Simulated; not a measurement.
# PrC, PBE: a self-consistent calculation at fixed positions

Program: an electronic-structure code (development build), plane waves with its own PAW datasets. The cell is a known structure type with other elements put in, then strained and with its atoms displaced. It was generated, and needn't be a real material.

## Input

Lengths are in Å, energies in eV and positions fractional. Keys for the starting density, mixing and convergence are left out.

```yaml
crystal:
  lattice:
    - [3.477245, -0.001065, 0.018206]
    - [-1.739545, 2.998993, -0.017224]
    - [0.017772, -0.009154, 3.39277]
  atoms:
    - { symbol: Pr, position: [0.997107, 0.012203, 0.980722] }
    - { symbol: C, position: [0.629311, 0.336253, 0.489227] }
kpoints:
  mp_grid: { grid: [6, 6, 5], shift: [0.5, 0.0, 0.5] }
magnetization:
  spin_polarized: false
scf:
  occupations: { method: fermi_dirac }
  lower_state_search: "off"
hamiltonian:
  pseudopotentials: { kind: paw }
  xc: pbe
basis:
  ecutwfc: 420
```

## Result

- Free energy: -7184.6497 eV per cell, -3592.3248 eV per atom (its zero depends on the PAW datasets)
- Energy extrapolated to zero smearing: -7184.5125 eV per cell
- Valence electrons: 17
- k-points at the start of the run: 90
- Spin: not polarised

Electrons near each atom are the smooth valence density's integral over a sphere (radii in Å: Pr 1.40, C 1.06). The spheres may overlap, only waves up to 11 Å⁻¹ are summed, and the values aren't ionic charges.

| Atom | Electrons |
|---|---|
| Pr 1 | 10.54 |
| C 2 | 3.54 |

Long-wave Fourier components of the smooth valence density, as its integral over the cell times exp(-iG·r), in electrons:

| h k l | d, Å | Re | Im |
|---|---|---|---|
| 0 0 1 | 3.393 | 3.72 | 0.61 |
| 1 -1 0 | 3.009 | 4.95 | -1.87 |
| 1 0 0 | 3.007 | 3.93 | 1.89 |
| 0 1 0 | 2.998 | 4.32 | -2.55 |
| 1 -1 1 | 2.264 | 3.60 | 2.15 |
| 1 0 1 | 2.257 | 4.40 | -0.47 |
| 0 1 -1 | 2.253 | 4.09 | 0.51 |
| 1 0 -1 | 2.243 | 4.23 | -1.38 |
| 0 1 1 | 2.241 | 3.95 | 1.39 |
| 1 -1 -1 | 2.238 | 3.75 | 1.24 |
| 2 -1 0 | 1.739 | 1.98 | 0.50 |
| 1 -2 0 | 1.733 | 2.02 | 0.43 |
| 1 1 0 | 1.733 | 2.02 | 0.08 |
| 0 0 2 | 1.696 | 1.77 | 0.37 |

This state isn't known to be the ground state.
